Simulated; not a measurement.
# CuO2Ca2Cl2, RPBE: a self-consistent calculation at fixed positions

Program: an electronic-structure code (development build), plane waves with its own PAW datasets. The cell is strained, with displaced atoms. It was generated, and needn't be a real material.

## Input

Lengths are in Å, energies in eV and positions fractional. Keys for the starting density, mixing and convergence are left out.

```yaml
crystal:
  lattice:
    - [0.014021, 3.845654, 0.012221]
    - [3.903103, 0.014021, -0.004739]
    - [1.967739, 1.906168, -7.461371]
  atoms:
    - { symbol: Cu, position: [0.035852, 0.975786, 0.0016] }
    - { symbol: O, position: [0.491382, 0.003801, 0.00481] }
    - { symbol: O, position: [0.977616, 0.505896, 0.004648] }
    - { symbol: Ca, position: [0.410332, 0.442798, 0.208172] }
    - { symbol: Ca, position: [0.599612, 0.579122, 0.784393] }
    - { symbol: Cl, position: [0.159706, 0.205844, 0.638485] }
    - { symbol: Cl, position: [0.804032, 0.812166, 0.365159] }
kpoints:
  mp_grid: { grid: [5, 5, 3], shift: [0.5, 0.5, 0.0] }
magnetization:
  spin_polarized: false
scf:
  occupations: { method: fermi_dirac, width: 0.039 }
  lower_state_search: "off"
hamiltonian:
  pseudopotentials: { kind: paw }
  xc: rpbe
basis:
  ecutwfc: 420
```

## Result

- Free energy: -13585.8954 eV per cell, -1940.8422 eV per atom (its zero depends on the PAW datasets)
- Energy extrapolated to zero smearing: -13585.8868 eV per cell
- Valence electrons: 65
- k-points at the start of the run: 38
- Spin: not polarised

Electrons near each atom are the smooth valence density's integral over a sphere (radii in Å: Cu 1.40, O 0.95, Ca 1.40, Cl 1.28). The spheres may overlap, only waves up to 11 Å⁻¹ are summed, and the values aren't ionic charges.

| Atom | Electrons |
|---|---|
| Cu 1 | 19.47 |
| O 2 | 5.74 |
| O 3 | 5.70 |
| Ca 4 | 8.50 |
| Ca 5 | 8.44 |
| Cl 6 | 6.29 |
| Cl 7 | 6.29 |

Long-wave Fourier components of the smooth valence density, as its integral over the cell times exp(-iG·r), in electrons:

| h k l | d, Å | Re | Im |
|---|---|---|---|
| 0 0 1 | 7.465 | 25.6 | -0.36 |
| 0 1 1 | 3.778 | 12.1 | 2.36 |
| 0 1 0 | 3.774 | 6.55 | 3.13 |
| 0 0 2 | 3.732 | 12.9 | -1.43 |
| 1 0 0 | 3.730 | 8.34 | -2.27 |
| 1 0 1 | 3.718 | 9.08 | -2.76 |
| 0 1 2 | 3.075 | 14.3 | 2.43 |
| 0 1 -1 | 3.067 | 9.64 | 2.53 |
| 1 0 -1 | 3.052 | 11.1 | -3.86 |
| 1 0 2 | 3.034 | 12.6 | -3.67 |
| 1 1 1 | 2.749 | 21.4 | -1.96 |
| 1 -1 0 | 2.729 | 20.7 | -4.80 |
| 1 1 0 | 2.582 | 6.57 | -2.28 |
| 1 1 2 | 2.578 | 1.36 | -1.40 |

This state isn't known to be the ground state.
